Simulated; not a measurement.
# Na2O2C2N2YRu2Si2, PBE: a self-consistent calculation at fixed positions

Program: an electronic-structure code (development build), plane waves with its own PAW datasets. The cell is a stack of two films. It was generated, and needn't be a real material.

## Input

Lengths are in Å, energies in eV and positions fractional. Keys for the starting density, mixing and convergence are left out.

```yaml
crystal:
  lattice:
    - [4.108111, 0.104029, -0.014815]
    - [2.193181, 5.141157, -0.015881]
    - [-0.040519, -0.017327, 10.698816]
  atoms:
    - { symbol: Na, position: [0.622612, 0.610875, 0.205106] }
    - { symbol: Na, position: [0.185528, 0.484516, 0.475398] }
    - { symbol: O, position: [0.224179, 0.400382, 0.099787] }
    - { symbol: O, position: [0.792282, 0.276725, 0.360684] }
    - { symbol: C, position: [0.348566, 0.177043, 0.079997] }
    - { symbol: C, position: [0.910058, 0.05973, 0.342936] }
    - { symbol: "N", position: [0.45636, 0.944913, 0.056593] }
    - { symbol: "N", position: [0.013339, 0.84195, 0.318586] }
    - { symbol: "Y", position: [0.21083, 0.7009, 0.916046] }
    - { symbol: Ru, position: [0.511266, 0.111098, 0.818511] }
    - { symbol: Ru, position: [0.082932, 0.964765, 0.621603] }
    - { symbol: Si, position: [0.687491, 0.746721, 0.673308] }
    - { symbol: Si, position: [0.885649, 0.322891, 0.77229] }
kpoints:
  mp_grid: { grid: [5, 4, 2], shift: [0.5, 0.5, 0.5] }
magnetization:
  spin_polarized: false
scf:
  occupations: { method: fermi_dirac }
  lower_state_search: "off"
hamiltonian:
  pseudopotentials: { kind: paw }
  xc: pbe
basis:
  ecutwfc: 420
```

## Result

- Free energy: -22255.3691 eV per cell, -1711.9515 eV per atom (its zero depends on the PAW datasets)
- Energy extrapolated to zero smearing: -22255.2836 eV per cell
- Valence electrons: 99
- k-points at the start of the run: 20
- Spin: not polarised

Electrons near each atom are the smooth valence density's integral over a sphere (radii in Å: Na 1.40, O 0.95, C 1.06, N 1.02, Y 1.40, Ru 1.40, Si 1.40). The spheres may overlap, only waves up to 11 Å⁻¹ are summed, and the values aren't ionic charges.

| Atom | Electrons |
|---|---|
| Na 1 | 8.30 |
| Na 2 | 8.26 |
| O 3 | 6.11 |
| O 4 | 6.19 |
| C 5 | 5.76 |
| C 6 | 6.26 |
| N 7 | 5.32 |
| N 8 | 5.47 |
| Y 9 | 8.77 |
| Ru 10 | 15.25 |
| Ru 11 | 15.12 |
| Si 12 | 3.64 |
| Si 13 | 3.67 |

Long-wave Fourier components of the smooth valence density, as its integral over the cell times exp(-iG·r), in electrons:

| h k l | d, Å | Re | Im |
|---|---|---|---|
| 0 0 1 | 10.699 | 1.44 | 7.95 |
| 0 0 2 | 5.349 | -6.10 | 1.70 |
| 0 1 0 | 5.084 | 11.4 | -0.50 |
| 0 1 -1 | 4.597 | -3.95 | -18.4 |
| 0 1 1 | 4.587 | 0.95 | 19.0 |
| 1 1 0 | 3.877 | 4.76 | 8.08 |
| 1 0 0 | 3.738 | 1.37 | -12.2 |
| 0 1 -2 | 3.691 | -14.3 | 3.89 |
| 0 1 2 | 3.680 | -1.04 | -0.53 |
| 1 1 -1 | 3.654 | -8.22 | 2.87 |
| 1 1 1 | 3.636 | -22.4 | -0.46 |
| 0 0 3 | 3.566 | -3.13 | -0.78 |
| 1 0 -1 | 3.535 | -29.4 | -1.45 |
| 1 0 1 | 3.523 | -13.7 | -6.06 |

This state isn't known to be the ground state.
